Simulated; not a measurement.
# GaW3, PBE: a self-consistent calculation at fixed positions

Program: an electronic-structure code (development build), plane waves with its own PAW datasets. The cell is a known structure type with other elements put in, then strained and with its atoms displaced. It was generated, and needn't be a real material.

## Input

Lengths are in Å, energies in eV and positions fractional. Keys for the starting density, mixing and convergence are left out.

```yaml
crystal:
  lattice:
    - [2.838346, -0.01732, -0.100685]
    - [-0.030267, 4.916351, -0.086471]
    - [-0.162307, -0.079769, 4.471363]
  atoms:
    - { symbol: Ga, position: [0.016207, 0.01179, 0.010119] }
    - { symbol: W, position: [0.511507, 0.507679, 0.003369] }
    - { symbol: W, position: [0.004088, 0.653075, 0.510775] }
    - { symbol: W, position: [0.504711, 0.163629, 0.494623] }
kpoints:
  mp_grid: { grid: [6, 4, 4], shift: [0.0, 0.0, 0.5] }
magnetization:
  spin_polarized: true
scf:
  occupations: { method: fermi_dirac, width: 0.0851 }
hamiltonian:
  pseudopotentials: { kind: paw }
  xc: pbe
basis:
  ecutwfc: 420
```

## Result

- Free energy: -34935.9675 eV per cell, -8733.9919 eV per atom (its zero depends on the PAW datasets)
- Energy extrapolated to zero smearing: -34935.9373 eV per cell
- Valence electrons: 55
- k-points at the start of the run: 48
- Spin: collinear, with every site's spin moment under 0.01 μB

Electrons near each atom are the smooth valence density's integral over a sphere (radii in Å: Ga 1.40, W 1.40). The spheres may overlap, only waves up to 11 Å⁻¹ are summed, and the values aren't ionic charges.

| Atom | Electrons |
|---|---|
| Ga 1 | 12.45 |
| W 2 | 12.66 |
| W 3 | 12.70 |
| W 4 | 12.61 |

Long-wave Fourier components of the smooth valence density, as its integral over the cell times exp(-iG·r), in electrons:

| h k l | d, Å | Re | Im |
|---|---|---|---|
| 0 1 0 | 4.914 | -0.37 | -0.69 |
| 0 0 1 | 4.461 | 0.48 | -0.55 |
| 0 1 -1 | 3.364 | 2.55 | 0.89 |
| 0 1 1 | 3.245 | 1.18 | -0.93 |
| 1 0 0 | 2.833 | 1.89 | -0.37 |
| 1 0 -1 | 2.473 | 2.46 | -0.62 |
| 1 -1 0 | 2.469 | 7.37 | -9.68 |
| 0 2 0 | 2.457 | 9.06 | -11.9 |
| 1 1 0 | 2.439 | 7.66 | 7.36 |
| 1 0 1 | 2.317 | 2.63 | -0.32 |
| 0 0 2 | 2.230 | 21.5 | -1.47 |
| 1 1 -1 | 2.216 | 17.2 | -9.19 |
| 1 -1 -1 | 2.202 | 17.3 | 7.98 |
| 0 2 -1 | 2.186 | 15.6 | 7.37 |

This state isn't known to be the ground state.
